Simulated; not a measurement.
# Fe2F6Cs2, r2SCAN: a self-consistent calculation at fixed positions

Program: an electronic-structure code (development build), plane waves with its own PAW datasets. The cell is a known structure type with other elements put in, at an estimated volume. It was generated, and needn't be a real material.

## Input

Lengths are in Å, energies in eV and positions fractional. Keys for the starting density, mixing and convergence are left out.

```yaml
crystal:
  lattice:
    - [8.75692625, 0.0, 0.0]
    - [0.0, 4.37846312, 0.0]
    - [0.0, 0.0, 4.37846312]
  atoms:
    - { symbol: Fe, position: [0.25, 0.5, 0.5], spin: 4.0 }
    - { symbol: Fe, position: [0.75, 0.5, 0.5], spin: -4.0 }
    - { symbol: F, position: [0.0, 0.5, 0.5] }
    - { symbol: F, position: [0.5, 0.5, 0.5] }
    - { symbol: F, position: [0.25, 0.0, 0.5] }
    - { symbol: F, position: [0.75, 0.0, 0.5] }
    - { symbol: F, position: [0.25, 0.5, 0.0] }
    - { symbol: F, position: [0.75, 0.5, 0.0] }
    - { symbol: Cs, position: [0.0, 0.0, 0.0] }
    - { symbol: Cs, position: [0.5, 0.0, 0.0] }
kpoints:
  mp_grid: { grid: [2, 4, 4], shift: [0.5, 0.5, 0.5] }
magnetization:
  spin_polarized: true
scf:
  occupations: { method: fermi_dirac, width: 0.0207 }
hamiltonian:
  pseudopotentials: { kind: paw }
  xc: r2scan
basis:
  ecutwfc: 500
```

## Result

- Free energy: -25210.7380 eV per cell, -2521.0738 eV per atom (its zero depends on the PAW datasets)
- Energy extrapolated to zero smearing: -25210.7380 eV per cell
- Valence electrons: 92
- k-points at the start of the run: 16 (the crystal's symmetry wasn't imposed)
- Spin: collinear
- Total spin moment of the cell: about 0.0 μB

Electrons near each atom are the smooth valence density's integral over a sphere (radii in Å: Fe 1.40, F 0.96, Cs 1.40). The spheres may overlap, only waves up to 11 Å⁻¹ are summed, and the values aren't ionic charges. The spin moments are the program's own, from other spheres that don't overlap.

| Atom | Electrons | Spin moment, μB |
|---|---|---|
| Fe 1 | 14.87 | 3.55 |
| Fe 2 | 14.87 | -3.55 |
| F 3 | 6.72 | 0.00 |
| F 4 | 6.72 | 0.00 |
| F 5 | 6.72 | 0.06 |
| F 6 | 6.72 | -0.06 |
| F 7 | 6.72 | 0.06 |
| F 8 | 6.72 | -0.06 |
| Cs 9 | 6.72 | 0.00 |
| Cs 10 | 6.72 | 0.00 |

Long-wave Fourier components of the smooth valence density, as its integral over the cell times exp(-iG·r), in electrons:

| h k l | d, Å | Re | Im |
|---|---|---|---|
| 2 0 0 | 4.378 | -28.5 | 0.00 |
| 0 0 1 | 4.378 | -28.6 | 0.00 |
| 0 1 0 | 4.378 | -28.6 | 0.00 |
| 2 0 1 | 3.096 | 17.9 | 0.00 |
| 2 0 -1 | 3.096 | 17.9 | 0.00 |
| 2 1 0 | 3.096 | 17.9 | 0.00 |
| 2 -1 0 | 3.096 | 17.9 | 0.00 |
| 0 1 1 | 3.096 | 18.0 | 0.00 |
| 0 1 -1 | 3.096 | 18.0 | 0.00 |
| 1 1 1 | 2.919 | 0.00 | 0.17 |
| 1 1 -1 | 2.919 | 0.00 | -0.17 |
| 1 -1 1 | 2.919 | 0.00 | -0.17 |
| 1 -1 -1 | 2.919 | 0.00 | 0.17 |
| 2 1 1 | 2.528 | 13.2 | 0.00 |

This state isn't known to be the ground state.
